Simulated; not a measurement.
# Si6Zr3Os4, LDA: a self-consistent calculation at fixed positions

Program: an electronic-structure code (development build), plane waves with its own PAW datasets. The cell is a known structure type with other elements put in, then strained and with its atoms displaced. It was generated, and needn't be a real material.

## Input

Lengths are in Å, energies in eV and positions fractional. Keys for the starting density, mixing and convergence are left out.

```yaml
crystal:
  lattice:
    - [-0.002647, 3.770173, 0.005241]
    - [3.730271, -0.002647, -0.015819]
    - [1.923532, 1.863979, -14.062733]
  atoms:
    - { symbol: Si, position: [0.844488, 0.784732, 0.292455] }
    - { symbol: Si, position: [0.123943, 0.185692, 0.701117] }
    - { symbol: Zr, position: [0.010279, 0.003572, 0.0106] }
    - { symbol: Si, position: [0.711922, 0.239149, 0.511665] }
    - { symbol: Si, position: [0.288734, 0.730692, 0.516061] }
    - { symbol: Si, position: [0.492853, 0.367206, 0.078111] }
    - { symbol: Si, position: [0.556451, 0.528599, 0.924084] }
    - { symbol: Os, position: [0.635058, 0.052274, 0.80534] }
    - { symbol: Os, position: [0.024593, 0.599333, 0.807854] }
    - { symbol: Os, position: [0.355176, 0.951507, 0.179676] }
    - { symbol: Os, position: [0.90985, 0.3663, 0.184483] }
    - { symbol: Zr, position: [0.324089, 0.381814, 0.347712] }
    - { symbol: Zr, position: [0.680786, 0.680562, 0.655838] }
kpoints:
  mp_grid: { grid: [5, 5, 2], shift: [0.0, 0.0, 0.0] }
magnetization:
  spin_polarized: false
scf:
  occupations: { method: gaussian, width: 0.2942 }
  lower_state_search: "off"
hamiltonian:
  pseudopotentials: { kind: paw }
  xc: lda
basis:
  ecutwfc: 420
```

## Result

- Free energy: -60358.5401 eV per cell, -4642.9646 eV per atom (its zero depends on the PAW datasets)
- Energy extrapolated to zero smearing: -60358.3675 eV per cell
- Valence electrons: 124
- k-points at the start of the run: 26
- Spin: not polarised

Electrons near each atom are the smooth valence density's integral over a sphere (radii in Å: Si 1.40, Zr 1.40, Os 1.40). The spheres may overlap, only waves up to 11 Å⁻¹ are summed, and the values aren't ionic charges.

| Atom | Electrons |
|---|---|
| Si 1 | 4.22 |
| Si 2 | 4.35 |
| Zr 3 | 10.18 |
| Si 4 | 3.41 |
| Si 5 | 3.44 |
| Si 6 | 5.12 |
| Si 7 | 4.21 |
| Os 8 | 15.69 |
| Os 9 | 15.72 |
| Os 10 | 15.78 |
| Os 11 | 15.62 |
| Zr 12 | 10.26 |
| Zr 13 | 10.53 |

Long-wave Fourier components of the smooth valence density, as its integral over the cell times exp(-iG·r), in electrons:

| h k l | d, Å | Re | Im |
|---|---|---|---|
| 0 0 1 | 14.057 | 19.1 | 0.78 |
| 0 0 2 | 7.029 | -33.1 | -5.50 |
| 0 0 3 | 4.686 | -20.8 | -5.86 |
| 1 0 0 | 3.738 | 4.98 | 4.32 |
| 1 0 1 | 3.735 | -7.01 | 1.72 |
| 0 1 1 | 3.702 | -3.06 | -2.67 |
| 0 1 0 | 3.694 | 1.42 | -1.35 |
| 0 0 4 | 3.514 | -0.31 | -2.36 |
| 1 0 -1 | 3.501 | 26.6 | -0.01 |
| 1 0 2 | 3.494 | 3.98 | -4.29 |
| 0 1 2 | 3.476 | 6.80 | -5.86 |
| 0 1 -1 | 3.456 | 24.6 | -2.68 |
| 1 0 -2 | 3.135 | -2.49 | -3.69 |
| 1 0 3 | 3.127 | -3.82 | -3.64 |

This state isn't known to be the ground state.
